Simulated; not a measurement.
# S8Sc4Mn2, PBEsol: a self-consistent calculation at fixed positions

Program: an electronic-structure code (development build), plane waves with its own PAW datasets. The cell is strained, with displaced atoms. It was generated, and needn't be a real material.

## Input

Lengths are in Å, energies in eV and positions fractional. Keys for the starting density, mixing and convergence are left out.

```yaml
crystal:
  lattice:
    - [0.036276, 5.38005, 5.40496]
    - [5.538872, 0.002869, 5.438367]
    - [5.413152, 5.287738, 0.128589]
  atoms:
    - { symbol: S, position: [0.262306, 0.266671, 0.245785] }
    - { symbol: S, position: [0.27686, 0.741508, 0.742767] }
    - { symbol: S, position: [0.261868, 0.244878, 0.727918] }
    - { symbol: S, position: [0.735726, 0.276762, 0.733172] }
    - { symbol: S, position: [0.730737, 0.250438, 0.26916] }
    - { symbol: S, position: [0.74591, 0.742026, 0.741298] }
    - { symbol: S, position: [0.262994, 0.711114, 0.260534] }
    - { symbol: S, position: [0.736106, 0.741594, 0.275317] }
    - { symbol: Sc, position: [0.511124, 0.503709, 0.491639] }
    - { symbol: Sc, position: [0.006963, 0.504356, 0.493265] }
    - { symbol: Sc, position: [0.505107, 0.502493, 0.994285] }
    - { symbol: Sc, position: [0.491779, 0.002677, 0.505467] }
    - { symbol: Mn, position: [0.128261, 0.132836, 0.121202], spin: 4.5 }
    - { symbol: Mn, position: [0.874501, 0.87383, 0.873409], spin: 4.5 }
kpoints:
  mp_grid: { grid: [3, 3, 3], shift: [0.5, 0.5, 0.5] }
magnetization:
  spin_polarized: true
scf:
  occupations: { method: fermi_dirac }
hamiltonian:
  pseudopotentials: { kind: paw }
  xc: pbesol
basis:
  ecutwfc: 420
```

## Result

- Free energy: -23283.0970 eV per cell, -1663.0784 eV per atom (its zero depends on the PAW datasets)
- Energy extrapolated to zero smearing: -23283.0966 eV per cell
- Valence electrons: 122
- k-points at the start of the run: 14
- Spin: collinear
- Total spin moment of the cell: about 0.0 μB

Electrons near each atom are the smooth valence density's integral over a sphere (radii in Å: S 1.32, Sc 1.40, Mn 1.40). The spheres may overlap, only waves up to 11 Å⁻¹ are summed, and the values aren't ionic charges. The spin moments are the program's own, from other spheres that don't overlap.

| Atom | Electrons | Spin moment, μB |
|---|---|---|
| S 1 | 5.38 | 0.02 |
| S 2 | 5.38 | -0.02 |
| S 3 | 5.39 | 0.03 |
| S 4 | 5.37 | -0.02 |
| S 5 | 5.36 | 0.02 |
| S 6 | 5.38 | -0.02 |
| S 7 | 5.39 | 0.02 |
| S 8 | 5.40 | -0.03 |
| Sc 9 | 9.58 | -0.01 |
| Sc 10 | 9.51 | 0.00 |
| Sc 11 | 9.54 | 0.00 |
| Sc 12 | 9.53 | 0.01 |
| Mn 13 | 13.93 | 4.11 |
| Mn 14 | 13.92 | -4.15 |

Long-wave Fourier components of the smooth valence density, as its integral over the cell times exp(-iG·r), in electrons:

| h k l | d, Å | Re | Im |
|---|---|---|---|
| 1 1 1 | 6.278 | 1.68 | 0.26 |
| 0 1 0 | 6.272 | -3.37 | -0.02 |
| 1 0 0 | 6.223 | -3.42 | -0.05 |
| 0 0 1 | 6.081 | -2.67 | 0.12 |
| 0 1 1 | 5.455 | -0.62 | 1.53 |
| 1 1 0 | 5.355 | -1.03 | -0.45 |
| 1 0 1 | 5.331 | -0.01 | -1.01 |
| 1 2 1 | 3.881 | -23.6 | 0.72 |
| 1 -1 0 | 3.846 | 23.6 | -0.22 |
| 2 1 1 | 3.813 | -23.3 | -2.51 |
| 1 1 2 | 3.781 | -23.2 | 0.67 |
| 1 0 -1 | 3.765 | 23.3 | -0.52 |
| 0 1 -1 | 3.744 | 23.2 | -2.26 |
| 0 2 1 | 3.315 | -28.9 | 0.79 |

This state isn't known to be the ground state.
